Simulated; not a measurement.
# Tb2O4, PBE +U: a self-consistent calculation at fixed positions

Program: an electronic-structure code (development build), plane waves with its own PAW datasets. The cell is a known structure type with other elements put in, at an estimated volume. It was generated, and needn't be a real material.

## Input

Lengths are in Å, energies in eV and positions fractional. Keys for the starting density, mixing and convergence are left out.

```yaml
crystal:
  lattice:
    - [2.62927876, 2.62927876, 0.0]
    - [-2.62927876, 2.62927876, 0.0]
    - [0.0, 0.0, 5.25855752]
  atoms:
    - { symbol: Tb, position: [0.0, 0.0, 0.0], spin: 7.0 }
    - { symbol: Tb, position: [0.5, 0.5, 0.5], spin: -7.0 }
    - { symbol: O, position: [0.5, 0.0, 0.25] }
    - { symbol: O, position: [0.0, 0.5, 0.75] }
    - { symbol: O, position: [0.5, 0.0, 0.75] }
    - { symbol: O, position: [0.0, 0.5, 0.25] }
kpoints:
  mp_grid: { grid: [5, 5, 4], shift: [0.0, 0.0, 0.0] }
magnetization:
  spin_polarized: true
scf:
  occupations: { method: fermi_dirac }
hamiltonian:
  pseudopotentials: { kind: paw }
  xc: pbe
  hubbard:
    projectors: all-electron-ortho-atomic
    sites: [{ species: Tb, l: f, u_eff: 2.35 }]
basis:
  ecutwfc: 420
```

## Result

- Free energy: -22163.9529 eV per cell, -3693.9921 eV per atom (its zero depends on the PAW datasets)
- Energy extrapolated to zero smearing: -22163.9422 eV per cell
- Valence electrons: 62
- k-points at the start of the run: 18
- Spin: collinear
- Total spin moment of the cell: about 0.0 μB

Electrons near each atom are the smooth valence density's integral over a sphere (radii in Å: Tb 1.40, O 0.95). The spheres may overlap, only waves up to 11 Å⁻¹ are summed, and the values aren't ionic charges. The spin moments are the program's own, from other spheres that don't overlap.

| Atom | Electrons | Spin moment, μB |
|---|---|---|
| Tb 1 | 16.89 | 6.32 |
| Tb 2 | 16.89 | -6.32 |
| O 3 | 5.71 | 0.00 |
| O 4 | 5.71 | 0.00 |
| O 5 | 5.71 | 0.00 |
| O 6 | 5.71 | 0.00 |

Long-wave Fourier components of the smooth valence density, as its integral over the cell times exp(-iG·r), in electrons:

| h k l | d, Å | Re | Im |
|---|---|---|---|
| 0 1 1 | 3.036 | 23.0 | 0.00 |
| 0 1 -1 | 3.036 | 23.0 | 0.00 |
| 1 0 1 | 3.036 | 23.0 | 0.00 |
| 1 0 -1 | 3.036 | 23.0 | 0.00 |
| 0 0 2 | 2.629 | 3.85 | 0.00 |
| 1 1 0 | 2.629 | 3.86 | 0.00 |
| 1 -1 0 | 2.629 | 3.86 | 0.00 |
| 0 2 0 | 1.859 | 24.3 | 0.00 |
| 1 1 2 | 1.859 | 24.3 | 0.00 |
| 1 1 -2 | 1.859 | 24.3 | 0.00 |
| 1 -1 2 | 1.859 | 24.3 | 0.00 |
| 1 -1 -2 | 1.859 | 24.3 | 0.00 |
| 2 0 0 | 1.859 | 24.3 | 0.00 |
| 0 1 3 | 1.585 | 10.1 | 0.00 |

This state isn't known to be the ground state. An open f shell has many self-consistent states, and a run often ends in a higher one.
